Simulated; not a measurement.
# Rb2PbCl6, PBE: a self-consistent calculation at fixed positions

Program: an electronic-structure code (development build), plane waves with its own PAW datasets. The cell is a slab in vacuum. It was generated, and needn't be a real material.

## Input

Lengths are in Å, energies in eV and positions fractional. Keys for the starting density, mixing and convergence are left out.

```yaml
crystal:
  lattice:
    - [7.539558, 0.0, 0.0]
    - [3.538451, -6.111156, 0.0]
    - [0.0, 0.0, 19.87282362]
  atoms:
    - { symbol: Rb, position: [0.477296, 0.482285, 0.57228021] }
    - { symbol: Rb, position: [0.829517, 0.833344, 0.42771979] }
    - { symbol: Pb, position: [0.147232, 0.162925, 0.49750502] }
    - { symbol: Cl, position: [0.976596, 0.481433, 0.56861313] }
    - { symbol: Cl, position: [0.312739, 0.324401, 0.42809858] }
    - { symbol: Cl, position: [0.323482, 0.843734, 0.43000823] }
    - { symbol: Cl, position: [0.976412, 0.99453, 0.5684995] }
    - { symbol: Cl, position: [0.464533, 0.99676, 0.56902051] }
    - { symbol: Cl, position: [0.832821, 0.318845, 0.42834086] }
kpoints:
  mp_grid: { grid: [3, 3, 1], shift: [0.5, 0.0, 0.0] }
magnetization:
  spin_polarized: false
scf:
  occupations: { method: fermi_dirac }
  lower_state_search: "off"
hamiltonian:
  pseudopotentials: { kind: paw }
  xc: pbe
efield:
  axis: 3
  dipole_correction: true
basis:
  ecutwfc: 420
```

## Result

- Free energy: -24929.0962 eV per cell, -2769.8996 eV per atom (its zero depends on the PAW datasets)
- Energy extrapolated to zero smearing: -24929.0962 eV per cell
- Valence electrons: 74
- k-points at the start of the run: 5
- Spin: not polarised

Electrons near each atom are the smooth valence density's integral over a sphere (radii in Å: Rb 1.40, Pb 1.40, Cl 1.28). The spheres may overlap, only waves up to 11 Å⁻¹ are summed, and the values aren't ionic charges.

| Atom | Electrons |
|---|---|
| Rb 1 | 7.42 |
| Rb 2 | 7.43 |
| Pb 3 | 12.14 |
| Cl 4 | 6.22 |
| Cl 5 | 6.22 |
| Cl 6 | 6.24 |
| Cl 7 | 6.20 |
| Cl 8 | 6.21 |
| Cl 9 | 6.22 |

Long-wave Fourier components of the smooth valence density, as its integral over the cell times exp(-iG·r), in electrons:

| h k l | d, Å | Re | Im |
|---|---|---|---|
| 0 0 1 | 19.873 | -67.0 | -0.50 |
| 0 0 2 | 9.936 | 48.4 | 0.78 |
| 0 0 3 | 6.624 | -24.1 | -0.74 |
| 1 0 0 | 6.525 | 7.55 | -9.51 |
| 1 1 0 | 6.308 | -4.32 | -10.5 |
| 1 0 1 | 6.199 | -7.07 | 8.10 |
| 1 0 -1 | 6.199 | -7.76 | 10.6 |
| 0 1 0 | 6.111 | 6.75 | -10.8 |
| 1 1 1 | 6.012 | 4.38 | 11.5 |
| 1 1 -1 | 6.012 | 4.14 | 9.27 |
| 0 1 1 | 5.841 | -6.25 | 9.29 |
| 0 1 -1 | 5.841 | -6.97 | 11.7 |
| 1 0 2 | 5.454 | 6.48 | -6.75 |
| 1 0 -2 | 5.454 | 7.58 | -11.0 |

This state isn't known to be the ground state.
